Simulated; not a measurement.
# N2Cu2Fe2, r2SCAN: a self-consistent calculation at fixed positions

Program: an electronic-structure code (development build), plane waves with its own PAW datasets. The cell is a known structure type with other elements put in, at an estimated volume. It was generated, and needn't be a real material.

## Input

Lengths are in Å, energies in eV and positions fractional. Keys for the starting density, mixing and convergence are left out.

```yaml
crystal:
  lattice:
    - [2.89559022, 0.0, 0.0]
    - [0.0, 2.89559022, 0.0]
    - [0.0, 0.0, 7.04685871]
  atoms:
    - { symbol: "N", position: [0.0, 0.5, 0.35] }
    - { symbol: "N", position: [0.5, 0.0, 0.65] }
    - { symbol: Cu, position: [0.0, 0.5, 0.669] }
    - { symbol: Cu, position: [0.5, 0.0, 0.331] }
    - { symbol: Fe, position: [0.0, 0.5, 0.088] }
    - { symbol: Fe, position: [0.5, 0.0, 0.912] }
kpoints:
  mp_grid: { grid: [6, 6, 3], shift: [0.0, 0.0, 0.5] }
magnetization:
  spin_polarized: false
scf:
  occupations: { method: fermi_dirac }
  lower_state_search: "off"
hamiltonian:
  pseudopotentials: { kind: paw }
  xc: r2scan
basis:
  ecutwfc: 500
```

## Result

- Free energy: -22999.6023 eV per cell, -3833.2670 eV per atom (its zero depends on the PAW datasets)
- Energy extrapolated to zero smearing: -22999.4898 eV per cell
- Valence electrons: 80
- k-points at the start of the run: 20
- Spin: not polarised

Electrons near each atom are the smooth valence density's integral over a sphere (radii in Å: N 1.02, Cu 1.40, Fe 1.40). The spheres may overlap, only waves up to 11 Å⁻¹ are summed, and the values aren't ionic charges.

| Atom | Electrons |
|---|---|
| N 1 | 4.93 |
| N 2 | 4.93 |
| Cu 3 | 19.07 |
| Cu 4 | 19.07 |
| Fe 5 | 16.30 |
| Fe 6 | 16.30 |

Long-wave Fourier components of the smooth valence density, as its integral over the cell times exp(-iG·r), in electrons:

| h k l | d, Å | Re | Im |
|---|---|---|---|
| 0 0 1 | 7.047 | 2.46 | 0.00 |
| 0 0 2 | 3.523 | -7.35 | 0.00 |
| 0 1 1 | 2.678 | 0.00 | -7.95 |
| 0 1 -1 | 2.678 | 0.00 | 7.95 |
| 1 0 1 | 2.678 | 0.00 | 7.95 |
| 1 0 -1 | 2.678 | 0.00 | -7.95 |
| 0 0 3 | 2.349 | 28.8 | 0.00 |
| 0 1 2 | 2.237 | 0.00 | 32.9 |
| 0 1 -2 | 2.237 | 0.00 | -32.9 |
| 1 0 2 | 2.237 | 0.00 | -32.9 |
| 1 0 -2 | 2.237 | 0.00 | 32.9 |
| 1 1 0 | 2.047 | -44.5 | 0.00 |
| 1 -1 0 | 2.047 | -44.5 | 0.00 |
| 1 1 1 | 1.966 | -0.66 | 0.00 |

This state isn't known to be the ground state.
